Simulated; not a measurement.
# Pb2Al2Ge2, PBE: a self-consistent calculation at fixed positions

Program: an electronic-structure code (development build), plane waves with its own PAW datasets. The cell is a known structure type with other elements put in, then strained and with its atoms displaced. It was generated, and needn't be a real material.

## Input

Lengths are in Å, energies in eV and positions fractional. Keys for the starting density, mixing and convergence are left out.

```yaml
crystal:
  lattice:
    - [4.214754, -0.042083, -0.101047]
    - [-0.042083, 4.357101, 0.015184]
    - [-0.153171, 0.023017, 6.670713]
  atoms:
    - { symbol: Pb, position: [0.994945, 0.926408, 0.002488] }
    - { symbol: Pb, position: [0.440166, 0.538004, 0.015537] }
    - { symbol: Al, position: [0.48594, 0.070127, 0.731027] }
    - { symbol: Al, position: [0.021283, 0.408715, 0.302142] }
    - { symbol: Ge, position: [0.445644, 0.051243, 0.291015] }
    - { symbol: Ge, position: [0.93162, 0.488872, 0.723544] }
kpoints:
  mp_grid: { grid: [4, 4, 3], shift: [0.0, 0.0, 0.0] }
magnetization:
  spin_polarized: false
scf:
  occupations: { method: fermi_dirac }
  lower_state_search: "off"
hamiltonian:
  pseudopotentials: { kind: paw }
  xc: pbe
basis:
  ecutwfc: 420
```

## Result

- Free energy: -33471.4135 eV per cell, -5578.5689 eV per atom (its zero depends on the PAW datasets)
- Energy extrapolated to zero smearing: -33471.3638 eV per cell
- Valence electrons: 62
- k-points at the start of the run: 26
- Spin: not polarised

Electrons near each atom are the smooth valence density's integral over a sphere (radii in Å: Pb 1.40, Al 1.40, Ge 1.40). The spheres may overlap, only waves up to 11 Å⁻¹ are summed, and the values aren't ionic charges.

| Atom | Electrons |
|---|---|
| Pb 1 | 12.49 |
| Pb 2 | 12.44 |
| Al 3 | 2.04 |
| Al 4 | 2.11 |
| Ge 5 | 13.03 |
| Ge 6 | 12.95 |

Long-wave Fourier components of the smooth valence density, as its integral over the cell times exp(-iG·r), in electrons:

| h k l | d, Å | Re | Im |
|---|---|---|---|
| 0 0 1 | 6.665 | 17.6 | -1.02 |
| 0 1 0 | 4.356 | -1.22 | 1.11 |
| 1 0 0 | 4.211 | 0.30 | -2.65 |
| 0 1 1 | 3.657 | -3.68 | -10.8 |
| 1 0 -1 | 3.638 | 9.65 | -20.9 |
| 0 1 -1 | 3.636 | 1.06 | 25.2 |
| 1 0 1 | 3.487 | -6.65 | 15.3 |
| 0 0 2 | 3.333 | -3.45 | 0.13 |
| 1 -1 0 | 3.057 | -4.43 | -8.13 |
| 1 1 0 | 2.999 | -4.96 | -0.27 |
| 1 -1 -1 | 2.820 | 16.9 | 5.29 |
| 1 1 -1 | 2.765 | 12.5 | 4.75 |
| 1 -1 1 | 2.739 | 13.3 | 0.77 |
| 1 1 1 | 2.705 | 20.1 | 5.08 |

This state isn't known to be the ground state.
